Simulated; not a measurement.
# BiBa2Sb2, a composed functional: a self-consistent calculation at fixed positions

Program: an electronic-structure code (development build), plane waves with its own PAW datasets. The cell is strained, with displaced atoms. It was generated, and needn't be a real material.

## Input

Lengths are in Å, energies in eV and positions fractional. Keys for the starting density, mixing and convergence are left out.

```yaml
crystal:
  lattice:
    - [-2.47355, 3.876784, 4.934912]
    - [4.847188, 0.009174, -0.055593]
    - [2.488235, 3.865663, -4.919152]
  atoms:
    - { symbol: Bi, position: [0.983476, 0.992348, 0.016817] }
    - { symbol: Ba, position: [0.703109, 0.20979, 0.306345] }
    - { symbol: Ba, position: [0.237142, 0.784361, 0.7415] }
    - { symbol: Sb, position: [0.697673, 0.467169, 0.725264] }
    - { symbol: Sb, position: [0.301856, 0.486375, 0.289919] }
kpoints:
  mp_grid: { grid: [3, 4, 3], shift: [0.5, 0.0, 0.5] }
magnetization:
  spin_polarized: false
scf:
  occupations: { method: fermi_dirac }
  lower_state_search: "off"
hamiltonian:
  pseudopotentials: { kind: paw }
  xc: { exchange: pbe, correlation: lda }
basis:
  ecutwfc: 420
```

## Result

- Free energy: -37611.3167 eV per cell, -7522.2633 eV per atom (its zero depends on the PAW datasets)
- Energy extrapolated to zero smearing: -37611.2831 eV per cell
- Valence electrons: 65
- k-points at the start of the run: 19
- Spin: not polarised

Electrons near each atom are the smooth valence density's integral over a sphere (radii in Å: Bi 1.40, Ba 1.40, Sb 1.40). The spheres may overlap, only waves up to 11 Å⁻¹ are summed, and the values aren't ionic charges.

| Atom | Electrons |
|---|---|
| Bi 1 | 12.87 |
| Ba 2 | 7.39 |
| Ba 3 | 7.41 |
| Sb 4 | 13.18 |
| Sb 5 | 13.18 |

Long-wave Fourier components of the smooth valence density, as its integral over the cell times exp(-iG·r), in electrons:

| h k l | d, Å | Re | Im |
|---|---|---|---|
| 1 0 0 | 6.087 | 2.63 | 1.00 |
| 0 0 1 | 6.062 | 4.38 | -0.64 |
| 1 0 -1 | 4.898 | 23.8 | -0.44 |
| 1 -1 -1 | 4.384 | -11.4 | 4.27 |
| 0 1 0 | 4.304 | -9.20 | -2.74 |
| 0 1 1 | 4.115 | 5.66 | 1.41 |
| 1 -1 0 | 4.101 | 5.85 | -2.09 |
| 1 0 1 | 3.871 | 1.36 | 1.22 |
| 2 -1 -1 | 3.179 | 21.7 | 5.12 |
| 1 -1 -2 | 3.178 | 17.2 | 5.36 |
| 1 1 0 | 3.124 | 21.8 | 3.72 |
| 0 1 -1 | 3.111 | 17.2 | 2.90 |
| 2 0 0 | 3.043 | -12.9 | -0.90 |
| 0 0 2 | 3.031 | -14.9 | 1.82 |

This state isn't known to be the ground state.
